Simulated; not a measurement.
# As2Al2F9Rb2, a composed functional: a self-consistent calculation at fixed positions

Program: an electronic-structure code (development build), plane waves with its own PAW datasets. The cell is a known structure type with other elements put in, at an estimated volume. It was generated, and needn't be a real material.

## Input

Lengths are in Å, energies in eV and positions fractional. Keys for the starting density, mixing and convergence are left out.

```yaml
crystal:
  lattice:
    - [7.399908, 0.0, 0.0]
    - [-0.759971, 8.358798, 0.0]
    - [-1.61184, -1.677335, 4.585789]
  atoms:
    - { symbol: As, position: [0.8555, 0.2769, 0.1248] }
    - { symbol: As, position: [0.1445, 0.7231, 0.8752] }
    - { symbol: Al, position: [0.7241, 0.4694, 0.6738] }
    - { symbol: Al, position: [0.2759, 0.5306, 0.3262] }
    - { symbol: F, position: [0.79, 0.2812, 0.436] }
    - { symbol: F, position: [0.21, 0.7188, 0.564] }
    - { symbol: F, position: [0.772, 0.1098, 0.878] }
    - { symbol: F, position: [0.228, 0.8902, 0.122] }
    - { symbol: F, position: [0.762, 0.432, 0.041] }
    - { symbol: F, position: [0.238, 0.568, 0.959] }
    - { symbol: F, position: [0.913, 0.6721, 0.792] }
    - { symbol: F, position: [0.087, 0.3279, 0.208] }
    - { symbol: F, position: [0.5, 0.5, 0.5] }
    - { symbol: Rb, position: [0.7033, 0.8477, 0.2835] }
    - { symbol: Rb, position: [0.2967, 0.1523, 0.7165] }
kpoints:
  mp_grid: { grid: [3, 3, 4], shift: [0.0, 0.0, 0.0] }
magnetization:
  spin_polarized: false
scf:
  occupations: { method: fermi_dirac }
  lower_state_search: "off"
hamiltonian:
  pseudopotentials: { kind: paw }
  xc: { exchange: r2scan, correlation: pbe }
basis:
  ecutwfc: 500
```

## Result

- Free energy: -24633.5136 eV per cell, -1642.2342 eV per atom (its zero depends on the PAW datasets)
- Energy extrapolated to zero smearing: -24633.4391 eV per cell
- Valence electrons: 117
- k-points at the start of the run: 19
- Spin: not polarised

Electrons near each atom are the smooth valence density's integral over a sphere (radii in Å: As 1.40, Al 1.40, F 0.96, Rb 1.40). The spheres may overlap, only waves up to 11 Å⁻¹ are summed, and the values aren't ionic charges.

| Atom | Electrons |
|---|---|
| As 1 | 18.35 |
| As 2 | 18.35 |
| Al 3 | 3.32 |
| Al 4 | 3.32 |
| F 5 | 6.86 |
| F 6 | 6.86 |
| F 7 | 7.07 |
| F 8 | 7.07 |
| F 9 | 6.95 |
| F 10 | 6.95 |
| F 11 | 6.98 |
| F 12 | 6.98 |
| F 13 | 6.89 |
| Rb 14 | 7.47 |
| Rb 15 | 7.47 |

Long-wave Fourier components of the smooth valence density, as its integral over the cell times exp(-iG·r), in electrons:

| h k l | d, Å | Re | Im |
|---|---|---|---|
| 0 1 0 | 7.850 | -17.7 | 0.00 |
| 1 0 0 | 6.882 | 22.4 | 0.00 |
| 1 -1 0 | 5.788 | -33.3 | 0.00 |
| 0 1 -1 | 4.730 | 17.7 | 0.00 |
| 1 1 0 | 4.723 | 26.2 | 0.00 |
| 1 0 -1 | 4.663 | 4.11 | 0.00 |
| 0 0 1 | 4.586 | 19.8 | 0.00 |
| 1 1 -1 | 4.444 | 28.4 | 0.00 |
| 0 2 0 | 3.925 | -25.1 | 0.00 |
| 1 -2 0 | 3.752 | -13.0 | 0.00 |
| 1 -1 -1 | 3.681 | -38.6 | 0.00 |
| 0 2 -1 | 3.669 | -38.3 | 0.00 |
| 1 -1 1 | 3.514 | -0.95 | 0.00 |
| 0 1 1 | 3.474 | -17.9 | 0.00 |

This state isn't known to be the ground state.
